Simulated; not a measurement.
# BeCaF6, RPBE: a self-consistent calculation at fixed positions

Program: an electronic-structure code (development build), plane waves with its own PAW datasets. The cell is a known structure type with other elements put in, at an estimated volume, with no exact symmetry. It was generated, and needn't be a real material.

## Input

Lengths are in Å, energies in eV and positions fractional. Keys for the starting density, mixing and convergence are left out.

```yaml
crystal:
  lattice:
    - [2.73154444, 4.62672031, -0.07872704]
    - [-2.61728698, 4.5607539, -0.01280079]
    - [-0.09637229, -3.1092118, 4.66440193]
  atoms:
    - { symbol: Be, position: [0.973967, 0.005625, 0.969621] }
    - { symbol: Ca, position: [0.449422, 0.504249, 0.482379] }
    - { symbol: F, position: [0.211786, 0.639121, 0.774961] }
    - { symbol: F, position: [0.947173, 0.220509, 0.808659] }
    - { symbol: F, position: [0.611134, 0.94843, 0.786309] }
    - { symbol: F, position: [0.79333, 0.346604, 0.228904] }
    - { symbol: F, position: [0.061105, 0.780751, 0.242557] }
    - { symbol: F, position: [0.342472, 0.088735, 0.220821] }
kpoints:
  mp_grid: { grid: [4, 4, 4], shift: [0.0, 0.5, 0.5] }
magnetization:
  spin_polarized: false
scf:
  occupations: { method: fermi_dirac, width: 0.0267 }
  lower_state_search: "off"
hamiltonian:
  pseudopotentials: { kind: paw }
  xc: rpbe
basis:
  ecutwfc: 420
```

## Result

- Free energy: -6779.1902 eV per cell, -847.3988 eV per atom (its zero depends on the PAW datasets)
- Energy extrapolated to zero smearing: -6779.1551 eV per cell
- Valence electrons: 54
- k-points at the start of the run: 32
- Spin: not polarised

Electrons near each atom are the smooth valence density's integral over a sphere (radii in Å: Be 1.31, Ca 1.40, F 0.96). The spheres may overlap, only waves up to 11 Å⁻¹ are summed, and the values aren't ionic charges.

| Atom | Electrons |
|---|---|
| Be 1 | 2.75 |
| Ca 2 | 8.58 |
| F 3 | 6.61 |
| F 4 | 6.61 |
| F 5 | 6.59 |
| F 6 | 6.55 |
| F 7 | 6.60 |
| F 8 | 6.60 |

Long-wave Fourier components of the smooth valence density, as its integral over the cell times exp(-iG·r), in electrons:

| h k l | d, Å | Re | Im |
|---|---|---|---|
| 0 0 1 | 4.632 | 0.63 | -1.12 |
| 1 1 -1 | 4.386 | -1.92 | -1.98 |
| 1 0 0 | 4.386 | 0.74 | -3.71 |
| 0 1 0 | 4.358 | -0.25 | -1.47 |
| 1 0 -1 | 3.934 | 9.66 | 3.53 |
| 0 1 -1 | 3.800 | 11.8 | -2.99 |
| 1 1 0 | 3.797 | 9.53 | 1.72 |
| 1 1 -2 | 2.797 | 4.05 | -1.69 |
| 0 1 1 | 2.781 | 4.37 | -1.19 |
| 1 0 1 | 2.747 | 4.87 | 1.24 |
| 2 1 -1 | 2.685 | -11.0 | 0.21 |
| 1 -1 0 | 2.673 | -8.75 | 1.68 |
| 1 2 -1 | 2.629 | -6.60 | -0.28 |
| 1 0 -2 | 2.422 | -7.41 | -0.85 |

This state isn't known to be the ground state.
